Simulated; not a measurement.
# SITl, r2SCAN: a self-consistent calculation at fixed positions

Program: an electronic-structure code (development build), plane waves with its own PAW datasets. The cell is a known structure type with other elements put in, at an estimated volume. It was generated, and needn't be a real material.

## Input

Lengths are in Å, energies in eV and positions fractional. Keys for the starting density, mixing and convergence are left out.

```yaml
crystal:
  lattice:
    - [4.131908, 0.0, 0.0]
    - [-2.065954, 3.578341, 0.0]
    - [0.0, 0.0, 6.498296]
  atoms:
    - { symbol: S, position: [0.6667, 0.3333, 0.4227] }
    - { symbol: I, position: [0.3333, 0.6667, 0.7214] }
    - { symbol: Tl, position: [0.0, 0.0, 0.0] }
kpoints:
  mp_grid: { grid: [5, 5, 3], shift: [0.0, 0.0, 0.5] }
magnetization:
  spin_polarized: false
scf:
  occupations: { method: fermi_dirac }
  lower_state_search: "off"
hamiltonian:
  pseudopotentials: { kind: paw }
  xc: r2scan
basis:
  ecutwfc: 500
```

## Result

- Free energy: -19890.8330 eV per cell, -6630.2777 eV per atom (its zero depends on the PAW datasets)
- Energy extrapolated to zero smearing: -19890.7639 eV per cell
- Valence electrons: 36
- k-points at the start of the run: 24
- Spin: not polarised

Electrons near each atom are the smooth valence density's integral over a sphere (radii in Å: S 1.32, I 1.40, Tl 1.40). The spheres may overlap, only waves up to 11 Å⁻¹ are summed, and the values aren't ionic charges.

| Atom | Electrons |
|---|---|
| S 1 | 4.93 |
| I 2 | 15.02 |
| Tl 3 | 11.20 |

Long-wave Fourier components of the smooth valence density, as its integral over the cell times exp(-iG·r), in electrons:

| h k l | d, Å | Re | Im |
|---|---|---|---|
| 0 0 1 | 6.498 | 3.87 | 12.2 |
| 0 1 0 | 3.578 | 0.73 | 7.09 |
| 1 0 0 | 3.578 | 0.73 | -7.09 |
| 1 -1 0 | 3.578 | 0.72 | 7.09 |
| 0 0 2 | 3.249 | -1.01 | -1.23 |
| 0 1 1 | 3.135 | -0.66 | -3.96 |
| 0 1 -1 | 3.135 | 19.4 | 5.03 |
| 1 0 1 | 3.135 | 19.4 | -5.03 |
| 1 0 -1 | 3.135 | -0.66 | 3.96 |
| 1 -1 1 | 3.135 | -0.66 | -3.97 |
| 1 -1 -1 | 3.135 | 19.4 | 5.03 |
| 0 1 2 | 2.405 | 12.1 | -6.54 |
| 0 1 -2 | 2.405 | 5.16 | -8.15 |
| 1 0 2 | 2.405 | 5.16 | 8.15 |

This state isn't known to be the ground state.
